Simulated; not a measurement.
# H2Cd4P6, r2SCAN: a self-consistent calculation at fixed positions

Program: an electronic-structure code (development build), plane waves with its own PAW datasets. The cell is a known structure type with other elements put in, at an estimated volume. It was generated, and needn't be a real material.

## Input

Lengths are in Å, energies in eV and positions fractional. Keys for the starting density, mixing and convergence are left out.

```yaml
crystal:
  lattice:
    - [3.772594, 4.290453, 0.0]
    - [3.772594, -4.290453, 0.0]
    - [1.314415, 0.0, -6.989781]
  atoms:
    - { symbol: H, position: [0.61712, 0.87028, 0.9659] }
    - { symbol: H, position: [0.87028, 0.61712, 0.4659] }
    - { symbol: Cd, position: [0.1451, 0.8549, 0.0] }
    - { symbol: Cd, position: [0.8549, 0.1451, 0.5] }
    - { symbol: Cd, position: [0.6339, 0.3475, 0.9193] }
    - { symbol: Cd, position: [0.3475, 0.6339, 0.4193] }
    - { symbol: P, position: [0.1682, 0.0724, 0.6824] }
    - { symbol: P, position: [0.0724, 0.1682, 0.1824] }
    - { symbol: P, position: [0.0323, 0.4513, 0.961] }
    - { symbol: P, position: [0.4513, 0.0323, 0.461] }
    - { symbol: P, position: [0.4162, 0.3224, 0.2427] }
    - { symbol: P, position: [0.3224, 0.4162, 0.7427] }
kpoints:
  mp_grid: { grid: [3, 3, 3], shift: [0.5, 0.5, 0.5] }
magnetization:
  spin_polarized: false
scf:
  occupations: { method: fermi_dirac, width: 0.0652 }
  lower_state_search: "off"
hamiltonian:
  pseudopotentials: { kind: paw }
  xc: r2scan
basis:
  ecutwfc: 500
```

## Result

- Free energy: -37656.8047 eV per cell, -3138.0671 eV per atom (its zero depends on the PAW datasets)
- Energy extrapolated to zero smearing: -37656.8047 eV per cell
- Valence electrons: 112
- k-points at the start of the run: 10
- Spin: not polarised

Electrons near each atom are the smooth valence density's integral over a sphere (radii in Å: H 0.66, Cd 1.40, P 1.39). The spheres may overlap, only waves up to 11 Å⁻¹ are summed, and the values aren't ionic charges.

| Atom | Electrons |
|---|---|
| H 1 | 0.54 |
| H 2 | 0.54 |
| Cd 3 | 18.98 |
| Cd 4 | 18.98 |
| Cd 5 | 19.00 |
| Cd 6 | 19.00 |
| P 7 | 5.01 |
| P 8 | 5.01 |
| P 9 | 5.05 |
| P 10 | 5.05 |
| P 11 | 5.02 |
| P 12 | 5.02 |

Long-wave Fourier components of the smooth valence density, as its integral over the cell times exp(-iG·r), in electrons:

| h k l | d, Å | Re | Im |
|---|---|---|---|
| 0 1 0 | 5.611 | 0.07 | -11.8 |
| 1 0 0 | 5.611 | 0.07 | -11.8 |
| 0 1 1 | 4.709 | 6.19 | 1.99 |
| 1 0 1 | 4.709 | -6.19 | -1.99 |
| 1 -1 0 | 4.290 | -10.7 | 0.00 |
| 0 1 -1 | 4.104 | -13.1 | 3.12 |
| 1 0 -1 | 4.104 | 13.1 | -3.12 |
| 1 1 0 | 3.708 | 53.5 | 2.87 |
| 1 -1 1 | 3.657 | 13.1 | -49.9 |
| 1 -1 -1 | 3.657 | -13.1 | -49.9 |
| 0 0 2 | 3.495 | 42.9 | 23.9 |
| 0 1 2 | 3.172 | 7.36 | -12.5 |
| 1 0 2 | 3.172 | 7.36 | -12.5 |
| 1 1 2 | 2.816 | 31.1 | 19.8 |

This state isn't known to be the ground state.
